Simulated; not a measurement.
# F6KAgCs2, PBE: a self-consistent calculation at fixed positions

Program: an electronic-structure code (development build), plane waves with its own PAW datasets. The cell is strained, with displaced atoms. It was generated, and needn't be a real material.

## Input

Lengths are in Å, energies in eV and positions fractional. Keys for the starting density, mixing and convergence are left out.

```yaml
crystal:
  lattice:
    - [-0.07437, 4.657296, 4.612797]
    - [4.693168, 0.051009, 4.487419]
    - [4.760132, 4.598883, -0.015956]
  atoms:
    - { symbol: F, position: [0.768985, 0.223654, 0.236082] }
    - { symbol: F, position: [0.222129, 0.768063, 0.239678] }
    - { symbol: F, position: [0.228905, 0.763976, 0.7712] }
    - { symbol: F, position: [0.770663, 0.224735, 0.77123] }
    - { symbol: F, position: [0.229838, 0.231229, 0.76613] }
    - { symbol: F, position: [0.765743, 0.771967, 0.227514] }
    - { symbol: K, position: [0.503901, 0.494961, 0.500751] }
    - { symbol: Ag, position: [0.010163, 0.994728, 0.99331] }
    - { symbol: Cs, position: [0.247365, 0.246507, 0.255784] }
    - { symbol: Cs, position: [0.746373, 0.753254, 0.742452] }
kpoints:
  mp_grid: { grid: [4, 4, 4], shift: [0.0, 0.5, 0.5] }
magnetization:
  spin_polarized: false
scf:
  occupations: { method: gaussian, width: 0.2294 }
  lower_state_search: "off"
hamiltonian:
  pseudopotentials: { kind: paw }
  xc: pbe
basis:
  ecutwfc: 420
```

## Result

- Free energy: -25324.5405 eV per cell, -2532.4540 eV per atom (its zero depends on the PAW datasets)
- Energy extrapolated to zero smearing: -25324.4233 eV per cell
- Valence electrons: 88
- k-points at the start of the run: 32
- Spin: not polarised

Electrons near each atom are the smooth valence density's integral over a sphere (radii in Å: F 0.96, K 1.40, Ag 1.40, Cs 1.40). The spheres may overlap, only waves up to 11 Å⁻¹ are summed, and the values aren't ionic charges.

| Atom | Electrons |
|---|---|
| F 1 | 6.63 |
| F 2 | 6.64 |
| F 3 | 6.64 |
| F 4 | 6.64 |
| F 5 | 6.65 |
| F 6 | 6.63 |
| K 7 | 7.93 |
| Ag 8 | 17.97 |
| Cs 9 | 6.69 |
| Cs 10 | 6.69 |

Long-wave Fourier components of the smooth valence density, as the integral over the cell of the density times exp(-iG·r), in electrons:

| h k l | d, Å | Re | Im |
|---|---|---|---|
| 1 0 0 | 5.457 | 14.2 | -0.76 |
| 0 0 1 | 5.363 | 12.9 | 0.64 |
| 1 1 1 | 5.343 | 13.9 | 0.26 |
| 0 1 0 | 5.262 | 14.4 | 0.39 |
| 0 1 1 | 4.762 | 24.5 | 1.06 |
| 1 0 1 | 4.602 | 24.6 | -0.43 |
| 1 1 0 | 4.556 | 24.5 | 0.48 |
| 1 0 -1 | 3.343 | 15.0 | -1.02 |
| 1 -1 0 | 3.311 | 15.1 | -0.82 |
| 1 1 2 | 3.307 | 14.8 | 1.69 |
| 2 1 1 | 3.277 | 14.9 | -0.95 |
| 1 2 1 | 3.243 | 14.6 | 0.50 |
| 0 1 -1 | 3.200 | 14.4 | 0.45 |
| 1 -1 -1 | 2.883 | 6.30 | -1.32 |

This state isn't known to be the ground state.
